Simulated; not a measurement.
# NGd3In, PBE with spin-orbit coupling: a self-consistent calculation at fixed positions

Program: an electronic-structure code (development build), plane waves with its own PAW datasets. The cell is a known structure type with other elements put in, then strained and with its atoms displaced. It was generated, and needn't be a real material.

## Input

Lengths are in Å, energies in eV and positions fractional. Keys for the starting density, mixing and convergence are left out.

```yaml
crystal:
  lattice:
    - [4.959238, -0.007804, 0.094265]
    - [-0.007804, 4.800433, -0.237359]
    - [0.094265, -0.237359, 4.682442]
  atoms:
    - { symbol: "N", position: [0.509487, 0.518104, 0.522068] }
    - { symbol: Gd, position: [0.522087, 0.497719, 0.001081], spin: 7, spin_axis: [0.0201, -0.05062, 0.99852] }
    - { symbol: Gd, position: [0.99478, 0.494516, 0.521141], spin: 7, spin_axis: [0.0201, -0.05062, 0.99852] }
    - { symbol: Gd, position: [0.50208, 0.004612, 0.506507], spin: 7, spin_axis: [0.0201, -0.05062, 0.99852] }
    - { symbol: In, position: [0.987811, 0.015131, 0.00054] }
kpoints:
  mp_grid: { grid: [4, 4, 4], shift: [0.5, 0.5, 0.0] }
magnetization:
  noncollinear: true
  spin_orbit: true
scf:
  occupations: { method: fermi_dirac, width: 0.0472 }
hamiltonian:
  pseudopotentials: { kind: paw_fr }
  xc: pbe
basis:
  ecutwfc: 420
```

## Result

- Free energy: -34015.0735 eV per cell, -6803.0147 eV per atom (its zero depends on the PAW datasets)
- Energy extrapolated to zero smearing: -34015.0628 eV per cell
- Valence electrons: 72
- k-points at the start of the run: 64
- Spin: spinor wavefunctions
- Total spin moment of the cell: about (8.6, -14.6, 13.0) μB

Electrons near each atom are the smooth valence density's integral over a sphere (radii in Å: N 1.02, Gd 1.40, In 1.40). The spheres may overlap, only waves up to 11 Å⁻¹ are summed, and the values aren't ionic charges. The spin moments are the program's own, under a smooth weight round each atom that overlaps its neighbours', so an atom can show some of a neighbour's spin and they needn't add up to the total.

| Atom | Electrons | Spin moment (x, y, z), μB |
|---|---|---|
| N 1 | 4.89 | 0.07, -0.12, 0.11 |
| Gd 2 | 15.91 | 2.60, -4.37, 4.30 |
| Gd 3 | 15.81 | 3.00, -4.42, 3.98 |
| Gd 4 | 15.85 | 2.47, -4.85, 3.87 |
| In 5 | 11.59 | -0.01, 0.02, -0.02 |

Long-wave Fourier components of the smooth valence density, as its integral over the cell times exp(-iG·r), in electrons:

| h k l | d, Å | Re | Im |
|---|---|---|---|
| 1 0 0 | 4.956 | -8.09 | 3.72 |
| 0 1 0 | 4.782 | -8.09 | -1.58 |
| 0 0 1 | 4.662 | -7.82 | 2.89 |
| 0 1 -1 | 3.518 | 0.55 | 0.88 |
| 1 0 1 | 3.464 | 0.83 | 2.06 |
| 1 -1 0 | 3.442 | 0.50 | -0.28 |
| 1 1 0 | 3.441 | 0.67 | -2.56 |
| 1 0 -1 | 3.332 | 0.94 | 0.90 |
| 0 1 1 | 3.183 | 0.48 | -2.09 |
| 1 -1 1 | 2.910 | 34.0 | -1.70 |
| 1 1 -1 | 2.830 | 33.2 | 0.80 |
| 1 1 1 | 2.711 | 32.0 | -1.80 |
| 1 -1 -1 | 2.647 | 31.0 | 0.94 |
| 2 0 0 | 2.478 | 34.6 | -1.44 |

This state isn't known to be the ground state.
